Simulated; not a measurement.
# S8Tb4K2Cu2, r2SCAN: a self-consistent calculation at fixed positions

Program: an electronic-structure code (development build), plane waves with its own PAW datasets. The cell is strained, with displaced atoms. It was generated, and needn't be a real material.

## Input

Lengths are in Å, energies in eV and positions fractional. Keys for the starting density, mixing and convergence are left out.

```yaml
crystal:
  lattice:
    - [3.976617, -0.008065, -0.024105]
    - [2.001951, -6.719493, 0.004275]
    - [0.083291, 0.03335, -13.78011]
  atoms:
    - { symbol: S, position: [0.432262, 0.125899, 0.750907] }
    - { symbol: S, position: [0.568122, 0.863421, 0.250478] }
    - { symbol: Tb, position: [0.357585, 0.273554, 0.938243] }
    - { symbol: Tb, position: [0.639115, 0.731805, 0.430846] }
    - { symbol: Tb, position: [0.644699, 0.738065, 0.060696] }
    - { symbol: Tb, position: [0.37449, 0.270446, 0.559394] }
    - { symbol: K, position: [0.119704, 0.784575, 0.752992] }
    - { symbol: K, position: [0.890419, 0.211398, 0.254582] }
    - { symbol: Cu, position: [0.835969, 0.318617, 0.747357] }
    - { symbol: Cu, position: [0.149716, 0.68141, 0.254491] }
    - { symbol: S, position: [0.259346, 0.472122, 0.389881] }
    - { symbol: S, position: [0.752697, 0.525955, 0.885541] }
    - { symbol: S, position: [0.739234, 0.532802, 0.612069] }
    - { symbol: S, position: [0.290449, 0.463444, 0.109796] }
    - { symbol: S, position: [0.011216, 0.996495, 0.994706] }
    - { symbol: S, position: [0.001815, 0.00542, 0.503091] }
kpoints:
  mp_grid: { grid: [5, 3, 2], shift: [0.0, 0.0, 0.0] }
magnetization:
  spin_polarized: false
scf:
  occupations: { method: fermi_dirac }
  lower_state_search: standard
hamiltonian:
  pseudopotentials: { kind: paw }
  xc: r2scan
basis:
  ecutwfc: 500
```

## Result

- Free energy: -63428.8549 eV per cell, -3964.3034 eV per atom (its zero depends on the PAW datasets)
- Energy extrapolated to zero smearing: -63428.7749 eV per cell
- Valence electrons: 180
- k-points at the start of the run: 16
- Spin: not polarised

Electrons near each atom are the smooth valence density's integral over a sphere (radii in Å: S 1.32, Tb 1.40, K 1.40, Cu 1.40). The spheres may overlap, only waves up to 11 Å⁻¹ are summed, and the values aren't ionic charges.

| Atom | Electrons |
|---|---|
| S 1 | 5.43 |
| S 2 | 5.50 |
| Tb 3 | 16.75 |
| Tb 4 | 16.77 |
| Tb 5 | 16.71 |
| Tb 6 | 16.74 |
| K 7 | 7.86 |
| K 8 | 7.85 |
| Cu 9 | 18.63 |
| Cu 10 | 18.66 |
| S 11 | 5.49 |
| S 12 | 5.47 |
| S 13 | 5.43 |
| S 14 | 5.43 |
| S 15 | 5.39 |
| S 16 | 5.38 |

Long-wave Fourier components of the smooth valence density, as the integral over the cell of the density times exp(-iG·r), in electrons:

| h k l | d, Å | Re | Im |
|---|---|---|---|
| 0 0 1 | 13.779 | -0.68 | -0.40 |
| 0 0 2 | 6.890 | -0.51 | 2.98 |
| 0 1 0 | 6.715 | -22.1 | 0.20 |
| 0 1 -1 | 6.048 | -46.3 | 0.82 |
| 0 1 1 | 6.025 | 47.6 | 0.26 |
| 0 1 -2 | 4.821 | 8.01 | -0.79 |
| 0 1 2 | 4.797 | 3.86 | -2.19 |
| 0 0 3 | 4.593 | 3.88 | -0.47 |
| 1 1 0 | 3.817 | -10.9 | 1.77 |
| 1 0 0 | 3.808 | -8.70 | 1.21 |
| 0 1 -3 | 3.800 | -25.2 | 2.93 |
| 0 1 3 | 3.783 | 23.5 | 2.48 |
| 1 1 1 | 3.688 | 9.67 | 1.82 |
| 1 0 1 | 3.683 | -8.68 | -1.16 |

This state isn't known to be the ground state. Spin polarisation was switched off, and a magnetic state may lie much lower.
